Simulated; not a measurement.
# Li4Ge2Zr, PBE: a self-consistent calculation at fixed positions

Program: an electronic-structure code (development build), plane waves with its own PAW datasets. The cell is strained, with displaced atoms. It was generated, and needn't be a real material.

## Input

Lengths are in Å, energies in eV and positions fractional. Keys for the starting density, mixing and convergence are left out.

```yaml
crystal:
  lattice:
    - [4.755088, -0.000832, -0.001632]
    - [-2.378264, 4.123399, 0.000734]
    - [-2.379879, 1.374623, 6.108651]
  atoms:
    - { symbol: Li, position: [0.788051, 0.207116, 0.368441] }
    - { symbol: Li, position: [0.218651, 0.775497, 0.640748] }
    - { symbol: Li, position: [0.923554, 0.07699, 0.778977] }
    - { symbol: Li, position: [0.100912, 0.949676, 0.22525] }
    - { symbol: Ge, position: [0.614921, 0.359071, 0.899703] }
    - { symbol: Ge, position: [0.361862, 0.624039, 0.108136] }
    - { symbol: Zr, position: [0.48239, 0.503496, 0.485355] }
kpoints:
  mp_grid: { grid: [5, 5, 3], shift: [0.5, 0.0, 0.5] }
magnetization:
  spin_polarized: false
scf:
  occupations: { method: methfessel_paxton, width: 0.1307 }
  lower_state_search: "off"
hamiltonian:
  pseudopotentials: { kind: paw }
  xc: pbe
basis:
  ecutwfc: 420
```

## Result

- Free energy: -13591.1994 eV per cell, -1941.5999 eV per atom (its zero depends on the PAW datasets)
- Energy extrapolated to zero smearing: -13591.1997 eV per cell
- Valence electrons: 52
- k-points at the start of the run: 38
- Spin: not polarised

Electrons near each atom are the smooth valence density's integral over a sphere (radii in Å: Li 1.40, Ge 1.40, Zr 1.40). The spheres may overlap, only waves up to 11 Å⁻¹ are summed, and the values aren't ionic charges.

| Atom | Electrons |
|---|---|
| Li 1 | 2.86 |
| Li 2 | 2.83 |
| Li 3 | 2.70 |
| Li 4 | 2.75 |
| Ge 5 | 12.83 |
| Ge 6 | 13.03 |
| Zr 7 | 10.29 |

Long-wave Fourier components of the smooth valence density, as its integral over the cell times exp(-iG·r), in electrons:

| h k l | d, Å | Re | Im |
|---|---|---|---|
| 0 0 1 | 6.108 | 7.48 | -1.34 |
| 0 1 0 | 4.022 | -18.0 | -0.90 |
| 1 -1 -1 | 4.020 | -17.3 | -0.92 |
| 1 0 0 | 4.018 | -18.8 | -2.35 |
| 0 1 1 | 3.760 | 4.11 | 0.17 |
| 1 0 -1 | 3.757 | 3.86 | -0.32 |
| 1 -1 0 | 3.757 | 4.69 | 1.28 |
| 0 1 -1 | 3.065 | -11.9 | -1.96 |
| 1 -1 -2 | 3.064 | -12.2 | -1.74 |
| 1 0 1 | 3.062 | -12.7 | 0.32 |
| 0 0 2 | 3.054 | 6.55 | 0.95 |
| 0 1 2 | 2.739 | 5.42 | -0.54 |
| 1 0 -2 | 2.739 | 5.09 | 1.77 |
| 1 -1 1 | 2.737 | 5.87 | -1.54 |

This state isn't known to be the ground state.
